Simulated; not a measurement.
# CaF6W, r2SCAN with spin-orbit coupling: a self-consistent calculation at fixed positions

Program: an electronic-structure code (development build), plane waves with its own PAW datasets. The cell is a known structure type with other elements put in, then strained and with its atoms displaced. It was generated, and needn't be a real material.

## Input

Lengths are in Å, energies in eV and positions fractional. Keys for the starting density, mixing and convergence are left out.

```yaml
crystal:
  lattice:
    - [2.953687, 1.623299, 4.746963]
    - [-3.004599, 1.632106, 4.775027]
    - [-2.971515, -4.874516, 0.012548]
  atoms:
    - { symbol: Ca, position: [0.003784, 0.498202, 0.500559] }
    - { symbol: F, position: [0.471039, 0.727742, 0.234404] }
    - { symbol: F, position: [0.952933, 0.232448, 0.721364] }
    - { symbol: F, position: [0.95528, 0.237414, 0.230933] }
    - { symbol: F, position: [0.532396, 0.27741, 0.771285] }
    - { symbol: F, position: [0.044238, 0.763823, 0.768786] }
    - { symbol: F, position: [0.043053, 0.762937, 0.274559] }
    - { symbol: W, position: [0.004502, 0.997169, 0.007895] }
kpoints:
  mp_grid: { grid: [4, 4, 4], shift: [0.0, 0.5, 0.5] }
magnetization:
  noncollinear: true
  spin_orbit: true
scf:
  occupations: { method: fermi_dirac }
hamiltonian:
  pseudopotentials: { kind: paw_fr }
  xc: r2scan
basis:
  ecutwfc: 500
```

## Result

- Free energy: -17059.4760 eV per cell, -2132.4345 eV per atom (its zero depends on the PAW datasets)
- Energy extrapolated to zero smearing: -17059.3919 eV per cell
- Valence electrons: 66
- k-points at the start of the run: 32
- Spin: spinor wavefunctions, with every site's spin moment under 0.01 μB

Electrons near each atom are the smooth valence density's integral over a sphere (radii in Å: Ca 1.40, F 0.96, W 1.40). The spheres may overlap, only waves up to 11 Å⁻¹ are summed, and the values aren't ionic charges.

| Atom | Electrons |
|---|---|
| Ca 1 | 8.66 |
| F 2 | 6.80 |
| F 3 | 6.81 |
| F 4 | 6.80 |
| F 5 | 6.79 |
| F 6 | 6.78 |
| F 7 | 6.83 |
| W 8 | 13.16 |

Long-wave Fourier components of the smooth valence density, as its integral over the cell times exp(-iG·r), in electrons:

| h k l | d, Å | Re | Im |
|---|---|---|---|
| 0 1 0 | 4.809 | 3.07 | 0.13 |
| 1 0 -1 | 4.773 | 3.17 | 0.35 |
| 1 1 0 | 4.760 | 16.5 | -0.01 |
| 0 0 1 | 4.616 | 3.54 | -0.48 |
| 0 1 1 | 4.154 | 28.1 | -0.29 |
| 1 0 0 | 4.129 | 27.9 | -0.12 |
| 1 1 -1 | 4.029 | 28.1 | -0.03 |
| 1 -1 -1 | 2.979 | 1.92 | -0.62 |
| 1 2 0 | 2.935 | 2.41 | -0.71 |
| 2 1 -1 | 2.910 | 2.27 | -0.18 |
| 1 1 1 | 2.880 | 2.13 | 0.32 |
| 0 1 -1 | 2.858 | 1.69 | 0.47 |
| 1 0 -2 | 2.851 | 1.67 | 0.81 |
| 0 2 1 | 2.536 | -2.38 | 0.19 |

A later search on this cell and these settings reached a state 82 meV per atom lower, so the state above isn't the ground state.
